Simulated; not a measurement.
# I2O4Sr2Bi2Br, a composed functional: a self-consistent calculation at fixed positions

Program: an electronic-structure code (development build), plane waves with its own PAW datasets. The cell is a crystal's, with a point defect. It was generated, and needn't be a real material.

## Input

Lengths are in Å, energies in eV and positions fractional. Keys for the starting density, mixing and convergence are left out.

```yaml
crystal:
  lattice:
    - [5.948695, -0.06177, 0.041764]
    - [3.045531, -6.931991, 0.039393]
    - [-0.040797, 0.015691, -5.910048]
  atoms:
    - { symbol: I, position: [0.745937, 0.508589, 0.752799] }
    - { symbol: I, position: [0.260246, 0.481748, 0.241939] }
    - { symbol: O, position: [0.242206, 0.010794, 0.995755] }
    - { symbol: O, position: [0.749612, 0.996609, 0.496177] }
    - { symbol: O, position: [0.750347, 0.000913, 0.002754] }
    - { symbol: O, position: [0.254724, 0.99426, 0.499496] }
    - { symbol: Sr, position: [0.405999, 0.191029, 0.741612] }
    - { symbol: Sr, position: [0.588689, 0.809789, 0.255326] }
    - { symbol: Bi, position: [0.067191, 0.852575, 0.753348] }
    - { symbol: Bi, position: [0.936973, 0.152278, 0.248785] }
    - { symbol: Br, position: [0.932019, 0.17291, 0.784372] }
kpoints:
  mp_grid: { grid: [4, 3, 3], shift: [0.5, 0.5, 0.5] }
magnetization:
  spin_polarized: false
scf:
  occupations: { method: fermi_dirac, width: 0.0182 }
  lower_state_search: "off"
hamiltonian:
  pseudopotentials: { kind: paw }
  xc: { exchange: pbe, correlation: lda }
basis:
  ecutwfc: 420
```

## Result

- Free energy: -52433.5689 eV per cell, -4766.6881 eV per atom (its zero depends on the PAW datasets)
- Energy extrapolated to zero smearing: -52433.5665 eV per cell
- Valence electrons: 115
- k-points at the start of the run: 18
- Spin: not polarised

Electrons near each atom are the smooth valence density's integral over a sphere (radii in Å: I 1.40, O 0.95, Sr 1.40, Bi 1.40, Br 1.40). The spheres may overlap, only waves up to 11 Å⁻¹ are summed, and the values aren't ionic charges.

| Atom | Electrons |
|---|---|
| I 1 | 15.33 |
| I 2 | 15.18 |
| O 3 | 5.72 |
| O 4 | 5.66 |
| O 5 | 5.67 |
| O 6 | 5.69 |
| Sr 7 | 8.13 |
| Sr 8 | 8.11 |
| Bi 9 | 13.00 |
| Bi 10 | 12.69 |
| Br 11 | 7.02 |

Long-wave Fourier components of the smooth valence density, as its integral over the cell times exp(-iG·r), in electrons:

| h k l | d, Å | Re | Im |
|---|---|---|---|
| 0 1 0 | 6.900 | 16.8 | -6.41 |
| 0 0 1 | 5.910 | 1.81 | 5.24 |
| 1 1 0 | 5.503 | 11.1 | -3.88 |
| 1 0 0 | 5.421 | 12.7 | 1.70 |
| 0 1 -1 | 4.500 | 2.60 | -3.67 |
| 0 1 1 | 4.477 | -3.67 | 0.78 |
| 1 1 -1 | 4.058 | -9.11 | -3.93 |
| 1 0 -1 | 4.016 | 13.5 | -4.33 |
| 1 1 1 | 3.998 | 11.8 | 3.69 |
| 1 0 1 | 3.974 | -9.65 | 4.32 |
| 1 2 0 | 3.675 | 6.32 | -3.71 |
| 1 -1 0 | 3.603 | 9.61 | 3.85 |
| 0 2 0 | 3.450 | 26.4 | -1.62 |
| 1 2 -1 | 3.139 | 43.2 | -0.17 |

This state isn't known to be the ground state.
